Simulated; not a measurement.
# SbInFe2O6, r2SCAN +U: a self-consistent calculation at fixed positions

Program: an electronic-structure code (development build), plane waves with its own PAW datasets. The cell is a crystal's, with a point defect. It was generated, and needn't be a real material.

## Input

Lengths are in Å, energies in eV and positions fractional. Keys for the starting density, mixing and convergence are left out.

```yaml
crystal:
  lattice:
    - [3.427109, -0.022204, -0.120398]
    - [-1.732784, 3.045163, 0.026993]
    - [-0.440591, -0.140314, 12.132879]
  atoms:
    - { symbol: Sb, position: [0.003406, 0.006039, 0.988921] }
    - { symbol: In, position: [0.991546, 0.972126, 0.500747] }
    - { symbol: Fe, position: [0.657524, 0.339918, 0.244674], spin: 4.0 }
    - { symbol: Fe, position: [0.342322, 0.676034, 0.749152], spin: -4.0 }
    - { symbol: O, position: [0.673441, 0.362286, 0.085919] }
    - { symbol: O, position: [0.31302, 0.628274, 0.586396] }
    - { symbol: O, position: [0.659335, 0.345595, 0.413324] }
    - { symbol: O, position: [0.332421, 0.648825, 0.90878] }
    - { symbol: O, position: [0.981971, 0.977107, 0.252153] }
    - { symbol: O, position: [0.998821, 0.992757, 0.747341] }
kpoints:
  mp_grid: { grid: [6, 6, 2], shift: [0.5, 0.0, 0.0] }
magnetization:
  spin_polarized: true
scf:
  occupations: { method: fermi_dirac }
hamiltonian:
  pseudopotentials: { kind: paw }
  xc: r2scan
  hubbard:
    projectors: all-electron-ortho-atomic
    sites:
      - { species: Fe, l: d, u_eff: 5.05 }
      - { species: O, l: p, u_eff: 0.0 }
    v: [{ species: [Fe, O], l: [d, p], v: 1.02, r_cut: 2.318 }]
basis:
  ecutwfc: 500
```

## Result

- Free energy: -24490.0799 eV per cell, -2449.0080 eV per atom (its zero depends on the PAW datasets)
- Energy extrapolated to zero smearing: -24490.0762 eV per cell
- Valence electrons: 96
- k-points at the start of the run: 36
- Spin: collinear
- Total spin moment of the cell: about 0.0 μB

Electrons near each atom are the smooth valence density's integral over a sphere (radii in Å: Sb 1.40, In 1.40, Fe 1.40, O 0.95). The spheres may overlap, only waves up to 11 Å⁻¹ are summed, and the values aren't ionic charges. The spin moments are the program's own, from other spheres that don't overlap.

| Atom | Electrons | Spin moment, μB |
|---|---|---|
| Sb 1 | 12.99 | 0.00 |
| In 2 | 11.36 | 0.00 |
| Fe 3 | 15.59 | 3.95 |
| Fe 4 | 15.70 | -3.94 |
| O 5 | 5.73 | 0.07 |
| O 6 | 5.71 | -0.10 |
| O 7 | 5.69 | 0.08 |
| O 8 | 5.79 | -0.08 |
| O 9 | 5.73 | 0.31 |
| O 10 | 5.74 | -0.31 |

Long-wave Fourier components of the smooth valence density, as its integral over the cell times exp(-iG·r), in electrons:

| h k l | d, Å | Re | Im |
|---|---|---|---|
| 0 0 1 | 12.107 | 2.02 | 1.19 |
| 0 0 2 | 6.054 | -6.04 | 0.68 |
| 0 0 3 | 4.036 | 0.24 | 2.19 |
| 0 1 0 | 3.033 | 3.08 | 2.17 |
| 0 0 4 | 3.027 | 36.5 | 3.68 |
| 1 -1 0 | 2.997 | 8.14 | -1.66 |
| 1 0 0 | 2.962 | 4.63 | 0.46 |
| 0 1 -1 | 2.959 | 27.3 | -2.87 |
| 1 -1 -1 | 2.945 | 29.3 | 1.04 |
| 1 0 -1 | 2.927 | -26.2 | -0.67 |
| 0 1 1 | 2.926 | -24.8 | -0.11 |
| 1 -1 1 | 2.875 | -26.7 | 0.04 |
| 1 0 1 | 2.829 | 27.4 | 1.09 |
| 1 -1 -2 | 2.743 | 13.7 | -1.48 |

This state isn't known to be the ground state.
